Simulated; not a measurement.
# C2I2O4Pb2, PBEsol: a self-consistent calculation at fixed positions

Program: an electronic-structure code (development build), plane waves with its own PAW datasets. The cell is a known structure type with other elements put in, then strained and with its atoms displaced. It was generated, and needn't be a real material.

## Input

Lengths are in Å, energies in eV and positions fractional. Keys for the starting density, mixing and convergence are left out.

```yaml
crystal:
  lattice:
    - [3.211453, 3.173569, 0.00076]
    - [3.20716, -3.169225, -0.000103]
    - [0.927124, -0.000751, -10.136591]
  atoms:
    - { symbol: C, position: [0.632916, 0.359995, 0.496174] }
    - { symbol: C, position: [0.368641, 0.622636, 0.498902] }
    - { symbol: I, position: [0.280933, 0.262666, 0.878853] }
    - { symbol: I, position: [0.714945, 0.726312, 0.11886] }
    - { symbol: O, position: [0.803165, 0.325816, 0.607983] }
    - { symbol: O, position: [0.66685, 0.208584, 0.386473] }
    - { symbol: O, position: [0.197617, 0.672163, 0.392811] }
    - { symbol: O, position: [0.325374, 0.808035, 0.607432] }
    - { symbol: Pb, position: [0.764692, 0.770508, 0.772623] }
    - { symbol: Pb, position: [0.214551, 0.22252, 0.222111] }
kpoints:
  mp_grid: { grid: [4, 4, 2], shift: [0.0, 0.5, 0.5] }
magnetization:
  spin_polarized: false
scf:
  occupations: { method: fermi_dirac, width: 0.0616 }
  lower_state_search: "off"
hamiltonian:
  pseudopotentials: { kind: paw }
  xc: pbesol
basis:
  ecutwfc: 420
```

## Result

- Free energy: -41109.0423 eV per cell, -4110.9042 eV per atom (its zero depends on the PAW datasets)
- Energy extrapolated to zero smearing: -41109.0423 eV per cell
- Valence electrons: 94
- k-points at the start of the run: 16
- Spin: not polarised

Electrons near each atom are the smooth valence density's integral over a sphere (radii in Å: C 1.06, I 1.40, O 0.95, Pb 1.40). The spheres may overlap, only waves up to 11 Å⁻¹ are summed, and the values aren't ionic charges.

| Atom | Electrons |
|---|---|
| C 1 | 4.54 |
| C 2 | 4.42 |
| I 3 | 15.09 |
| I 4 | 15.09 |
| O 5 | 5.66 |
| O 6 | 5.75 |
| O 7 | 5.71 |
| O 8 | 5.64 |
| Pb 9 | 11.73 |
| Pb 10 | 11.72 |

Long-wave Fourier components of the smooth valence density, as its integral over the cell times exp(-iG·r), in electrons:

| h k l | d, Å | Re | Im |
|---|---|---|---|
| 0 0 1 | 10.137 | 1.91 | -0.01 |
| 0 0 2 | 5.068 | -8.06 | -0.41 |
| 1 0 0 | 4.505 | -7.77 | 0.01 |
| 0 1 0 | 4.499 | -5.55 | -0.43 |
| 1 0 1 | 4.218 | -0.47 | -0.72 |
| 0 1 1 | 4.214 | 1.25 | 0.51 |
| 1 0 -1 | 4.023 | 3.37 | 0.73 |
| 0 1 -1 | 4.018 | 5.27 | -0.58 |
| 1 0 2 | 3.480 | 11.3 | -0.90 |
| 0 1 2 | 3.478 | 11.8 | 0.24 |
| 0 0 3 | 3.379 | -17.5 | -0.63 |
| 1 0 -2 | 3.265 | -22.4 | 0.09 |
| 0 1 -2 | 3.262 | -23.0 | 0.26 |
| 1 1 0 | 3.196 | -18.1 | -2.19 |

This state isn't known to be the ground state.
